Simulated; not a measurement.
# O2Na5CuSe, a composed functional: a self-consistent calculation at fixed positions

Program: an electronic-structure code (development build), plane waves with its own PAW datasets. The cell is a known structure type with other elements put in, then strained and with its atoms displaced. It was generated, and needn't be a real material.

## Input

Lengths are in Å, energies in eV and positions fractional. Keys for the starting density, mixing and convergence are left out.

```yaml
crystal:
  lattice:
    - [4.590527, 0.205794, -0.046341]
    - [0.205794, 4.689235, 0.01585]
    - [-0.083432, 0.028537, 8.422994]
  atoms:
    - { symbol: O, position: [0.969035, 0.990822, 0.221843] }
    - { symbol: O, position: [0.935442, 0.952631, 0.785713] }
    - { symbol: Na, position: [0.503445, 0.024635, 0.269787] }
    - { symbol: Na, position: [0.007585, 0.459075, 0.257589] }
    - { symbol: Na, position: [0.509592, 0.007276, 0.733089] }
    - { symbol: Na, position: [0.964395, 0.510288, 0.745413] }
    - { symbol: Cu, position: [0.977613, 0.985389, 0.972673] }
    - { symbol: Na, position: [0.986804, 0.025918, 0.503337] }
    - { symbol: Se, position: [0.534968, 0.498166, 0.504971] }
kpoints:
  mp_grid: { grid: [4, 4, 2], shift: [0.5, 0.0, 0.0] }
magnetization:
  spin_polarized: false
scf:
  occupations: { method: cold, width: 0.2652 }
  lower_state_search: "off"
hamiltonian:
  pseudopotentials: { kind: paw }
  xc:
    exchange: { pbe: { weight: 1.0, kappa: 0.568, mu: 0.1566 } }
    correlation: pbe
basis:
  ecutwfc: 420
```

## Result

- Free energy: -20542.8410 eV per cell, -2282.5379 eV per atom (its zero depends on the PAW datasets)
- Energy extrapolated to zero smearing: -20542.8410 eV per cell
- Valence electrons: 92
- k-points at the start of the run: 16
- Spin: not polarised

Electrons near each atom are the smooth valence density's integral over a sphere (radii in Å: O 0.95, Na 1.40, Cu 1.40, Se 1.40). The spheres may overlap, only waves up to 11 Å⁻¹ are summed, and the values aren't ionic charges.

| Atom | Electrons |
|---|---|
| O 1 | 5.55 |
| O 2 | 5.82 |
| Na 3 | 8.40 |
| Na 4 | 8.36 |
| Na 5 | 8.55 |
| Na 6 | 8.45 |
| Cu 7 | 19.47 |
| Na 8 | 8.32 |
| Se 9 | 15.01 |

Long-wave Fourier components of the smooth valence density, as its integral over the cell times exp(-iG·r), in electrons:

| h k l | d, Å | Re | Im |
|---|---|---|---|
| 0 0 1 | 8.421 | -6.04 | 3.68 |
| 0 1 0 | 4.675 | 21.7 | -0.89 |
| 1 0 0 | 4.576 | 21.3 | 11.2 |
| 0 0 2 | 4.211 | -3.41 | 5.38 |
| 0 1 1 | 4.102 | 18.0 | 5.52 |
| 0 1 -1 | 4.074 | 27.1 | 1.44 |
| 1 0 -1 | 4.056 | 28.0 | -2.55 |
| 1 0 1 | 3.987 | 20.3 | 1.24 |
| 1 1 0 | 3.426 | 14.4 | 4.33 |
| 1 1 -1 | 3.184 | 2.21 | 5.16 |
| 1 1 1 | 3.163 | -2.17 | 8.79 |
| 0 1 2 | 3.142 | 0.34 | 6.82 |
| 1 -1 0 | 3.134 | 15.0 | 0.24 |
| 1 0 -2 | 3.131 | 1.96 | -4.95 |

This state isn't known to be the ground state.
